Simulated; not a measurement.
# Pd3In3Tm3, a composed functional: a self-consistent calculation at fixed positions

Program: an electronic-structure code (development build), plane waves with its own PAW datasets. The cell is a known structure type with other elements put in, then strained and with its atoms displaced. It was generated, and needn't be a real material.

## Input

Lengths are in Å, energies in eV and positions fractional. Keys for the starting density, mixing and convergence are left out.

```yaml
crystal:
  lattice:
    - [7.771432, 0.024936, 0.226193]
    - [-3.864121, 6.33373, 0.043997]
    - [0.118738, 0.095222, 3.937066]
  atoms:
    - { symbol: Pd, position: [0.323982, 0.646908, 0.011137] }
    - { symbol: Pd, position: [0.672092, 0.339402, 0.015557] }
    - { symbol: Pd, position: [0.006, 0.997348, 0.499792] }
    - { symbol: In, position: [0.257057, 0.012651, 0.977344] }
    - { symbol: In, position: [0.767597, 0.77191, 0.993351] }
    - { symbol: In, position: [0.000429, 0.252718, 0.012022] }
    - { symbol: Tm, position: [0.585875, 0.980287, 0.48084] }
    - { symbol: Tm, position: [0.418836, 0.420804, 0.479208] }
    - { symbol: Tm, position: [0.994973, 0.583957, 0.491429] }
kpoints:
  mp_grid: { grid: [3, 3, 5], shift: [0.0, 0.5, 0.0] }
magnetization:
  spin_polarized: false
scf:
  occupations: { method: fermi_dirac }
  lower_state_search: "off"
hamiltonian:
  pseudopotentials: { kind: paw }
  xc: { exchange: rpw86, correlation: lyp }
basis:
  ecutwfc: 420
```

## Result

- Free energy: -76886.3858 eV per cell, -8542.9318 eV per atom (its zero depends on the PAW datasets)
- Energy extrapolated to zero smearing: -76885.8057 eV per cell
- Valence electrons: 162
- k-points at the start of the run: 23
- Spin: not polarised

Electrons near each atom are the smooth valence density's integral over a sphere (radii in Å: Pd 1.40, In 1.40, Tm 1.40). The spheres may overlap, only waves up to 11 Å⁻¹ are summed, and the values aren't ionic charges.

| Atom | Electrons |
|---|---|
| Pd 1 | 17.40 |
| Pd 2 | 17.38 |
| Pd 3 | 17.57 |
| In 4 | 11.63 |
| In 5 | 11.72 |
| In 6 | 11.69 |
| Tm 7 | 20.90 |
| Tm 8 | 20.92 |
| Tm 9 | 20.91 |

Long-wave Fourier components of the smooth valence density, as its integral over the cell times exp(-iG·r), in electrons:

| h k l | d, Å | Re | Im |
|---|---|---|---|
| 1 0 0 | 6.633 | -1.78 | 0.31 |
| 1 -1 0 | 6.607 | -0.65 | 1.94 |
| 0 1 0 | 6.340 | -5.15 | 1.57 |
| 0 0 1 | 3.928 | -12.2 | -6.85 |
| 2 -1 0 | 3.881 | 8.85 | -18.9 |
| 1 1 0 | 3.719 | 8.10 | 15.9 |
| 1 -2 0 | 3.705 | 14.0 | 15.3 |
| 1 0 1 | 3.498 | -2.44 | 2.49 |
| 0 1 1 | 3.415 | -7.04 | -0.94 |
| 1 -1 1 | 3.414 | -3.21 | 1.39 |
| 1 -1 -1 | 3.340 | -7.77 | -1.74 |
| 2 0 0 | 3.316 | 23.2 | 1.75 |
| 2 -2 0 | 3.303 | 18.1 | -1.65 |
| 1 0 -1 | 3.273 | -4.56 | -3.65 |

This state isn't known to be the ground state.
